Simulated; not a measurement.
# CsCrP2S7, PBE: a self-consistent calculation at fixed positions

Program: an electronic-structure code (development build), plane waves with its own PAW datasets. The cell is strained, with displaced atoms. It was generated, and needn't be a real material.

## Input

Lengths are in Å, energies in eV and positions fractional. Keys for the starting density, mixing and convergence are left out.

```yaml
crystal:
  lattice:
    - [4.476594, 4.78457, 0.036291]
    - [4.47412, -4.782345, 0.041849]
    - [0.866325, 0.004127, -6.75008]
  atoms:
    - { symbol: Cs, position: [0.890337, 0.106935, 0.986997] }
    - { symbol: Cr, position: [0.467769, 0.493908, 0.493834] }
    - { symbol: P, position: [0.912779, 0.668258, 0.60341] }
    - { symbol: P, position: [0.318739, 0.057477, 0.437374] }
    - { symbol: S, position: [0.676022, 0.644052, 0.770334] }
    - { symbol: S, position: [0.372138, 0.306201, 0.234628] }
    - { symbol: S, position: [0.829, 0.510678, 0.345878] }
    - { symbol: S, position: [0.497479, 0.170162, 0.64549] }
    - { symbol: S, position: [0.159465, 0.538296, 0.716319] }
    - { symbol: S, position: [0.454347, 0.805547, 0.288138] }
    - { symbol: S, position: [0.009501, 0.009298, 0.48693] }
kpoints:
  mp_grid: { grid: [3, 3, 3], shift: [0.5, 0.5, 0.5] }
magnetization:
  spin_polarized: false
scf:
  occupations: { method: fermi_dirac }
  lower_state_search: "off"
hamiltonian:
  pseudopotentials: { kind: paw }
  xc: pbe
basis:
  ecutwfc: 420
```

## Result

- Free energy: -16878.2419 eV per cell, -1534.3856 eV per atom (its zero depends on the PAW datasets)
- Energy extrapolated to zero smearing: -16878.0948 eV per cell
- Valence electrons: 75
- k-points at the start of the run: 14
- Spin: not polarised

Electrons near each atom are the smooth valence density's integral over a sphere (radii in Å: Cs 1.40, Cr 1.40, P 1.39, S 1.32). The spheres may overlap, only waves up to 11 Å⁻¹ are summed, and the values aren't ionic charges.

| Atom | Electrons |
|---|---|
| Cs 1 | 6.68 |
| Cr 2 | 13.41 |
| P 3 | 5.50 |
| P 4 | 5.43 |
| S 5 | 5.65 |
| S 6 | 5.46 |
| S 7 | 5.27 |
| S 8 | 5.46 |
| S 9 | 5.42 |
| S 10 | 5.30 |
| S 11 | 5.45 |

Long-wave Fourier components of the smooth valence density, as its integral over the cell times exp(-iG·r), in electrons:

| h k l | d, Å | Re | Im |
|---|---|---|---|
| 0 0 1 | 6.757 | -24.8 | 0.30 |
| 1 0 0 | 6.513 | -10.9 | -0.45 |
| 0 1 0 | 6.510 | -11.2 | -1.89 |
| 1 0 1 | 4.909 | 8.12 | 11.6 |
| 0 1 1 | 4.904 | 8.50 | -6.09 |
| 1 -1 0 | 4.784 | 15.3 | -2.84 |
| 0 1 -1 | 4.499 | 14.1 | 0.34 |
| 1 0 -1 | 4.496 | 15.3 | 1.58 |
| 1 1 0 | 4.444 | 6.00 | 1.53 |
| 1 1 1 | 3.933 | -10.8 | -3.27 |
| 1 -1 1 | 3.906 | -9.73 | 8.57 |
| 1 -1 -1 | 3.902 | -9.24 | 10.3 |
| 1 1 -1 | 3.526 | 1.57 | 0.10 |
| 0 0 2 | 3.379 | 4.99 | 1.66 |

This state isn't known to be the ground state.
